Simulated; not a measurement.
# F6KYCs2, r2SCAN: a self-consistent calculation at fixed positions

Program: an electronic-structure code (development build), plane waves with its own PAW datasets. The cell is strained, with displaced atoms. It was generated, and needn't be a real material.

## Input

Lengths are in Å, energies in eV and positions fractional. Keys for the starting density, mixing and convergence are left out.

```yaml
crystal:
  lattice:
    - [0.000954, 4.708518, 4.69768]
    - [4.705235, -0.000193, 4.698826]
    - [4.700709, 4.705139, 0.004333]
  atoms:
    - { symbol: F, position: [0.785996, 0.230831, 0.208615] }
    - { symbol: F, position: [0.238566, 0.757558, 0.241836] }
    - { symbol: F, position: [0.233451, 0.77425, 0.770072] }
    - { symbol: F, position: [0.780717, 0.223308, 0.774654] }
    - { symbol: F, position: [0.249603, 0.207646, 0.777874] }
    - { symbol: F, position: [0.783135, 0.762946, 0.228455] }
    - { symbol: K, position: [0.504528, 0.501438, 0.512874] }
    - { symbol: "Y", position: [0.003787, 0.988607, 0.010333] }
    - { symbol: Cs, position: [0.239791, 0.269221, 0.240849] }
    - { symbol: Cs, position: [0.753413, 0.746341, 0.747185] }
kpoints:
  mp_grid: { grid: [4, 4, 4], shift: [0.5, 0.5, 0.0] }
magnetization:
  spin_polarized: false
scf:
  occupations: { method: cold, width: 0.0169 }
  lower_state_search: "off"
hamiltonian:
  pseudopotentials: { kind: paw }
  xc: r2scan
basis:
  ecutwfc: 500
```

## Result

- Free energy: -21651.0469 eV per cell, -2165.1047 eV per atom (its zero depends on the PAW datasets)
- Energy extrapolated to zero smearing: -21651.0469 eV per cell
- Valence electrons: 80
- k-points at the start of the run: 32
- Spin: not polarised

Electrons near each atom are the smooth valence density's integral over a sphere (radii in Å: F 0.96, K 1.40, Y 1.40, Cs 1.40). The spheres may overlap, only waves up to 11 Å⁻¹ are summed, and the values aren't ionic charges.

| Atom | Electrons |
|---|---|
| F 1 | 6.75 |
| F 2 | 6.74 |
| F 3 | 6.75 |
| F 4 | 6.74 |
| F 5 | 6.74 |
| F 6 | 6.76 |
| K 7 | 7.90 |
| Y 8 | 9.19 |
| Cs 9 | 6.67 |
| Cs 10 | 6.67 |

Long-wave Fourier components of the smooth valence density, as its integral over the cell times exp(-iG·r), in electrons:

| h k l | d, Å | Re | Im |
|---|---|---|---|
| 0 1 0 | 5.431 | 5.60 | 0.94 |
| 1 1 1 | 5.431 | 6.64 | 0.53 |
| 1 0 0 | 5.430 | 6.82 | -0.40 |
| 0 0 1 | 5.425 | 7.19 | 0.15 |
| 1 0 1 | 4.707 | 16.7 | -2.15 |
| 0 1 1 | 4.702 | 17.2 | 0.00 |
| 1 1 0 | 4.696 | 16.9 | -0.48 |
| 1 -1 0 | 3.328 | 7.50 | -0.57 |
| 2 1 1 | 3.326 | 7.65 | 1.14 |
| 1 1 2 | 3.325 | 7.86 | -1.26 |
| 1 2 1 | 3.325 | 7.86 | -0.97 |
| 0 1 -1 | 3.323 | 7.71 | -2.94 |
| 1 0 -1 | 3.321 | 8.11 | 2.65 |
| 2 0 1 | 2.838 | -2.16 | 0.51 |

This state isn't known to be the ground state.
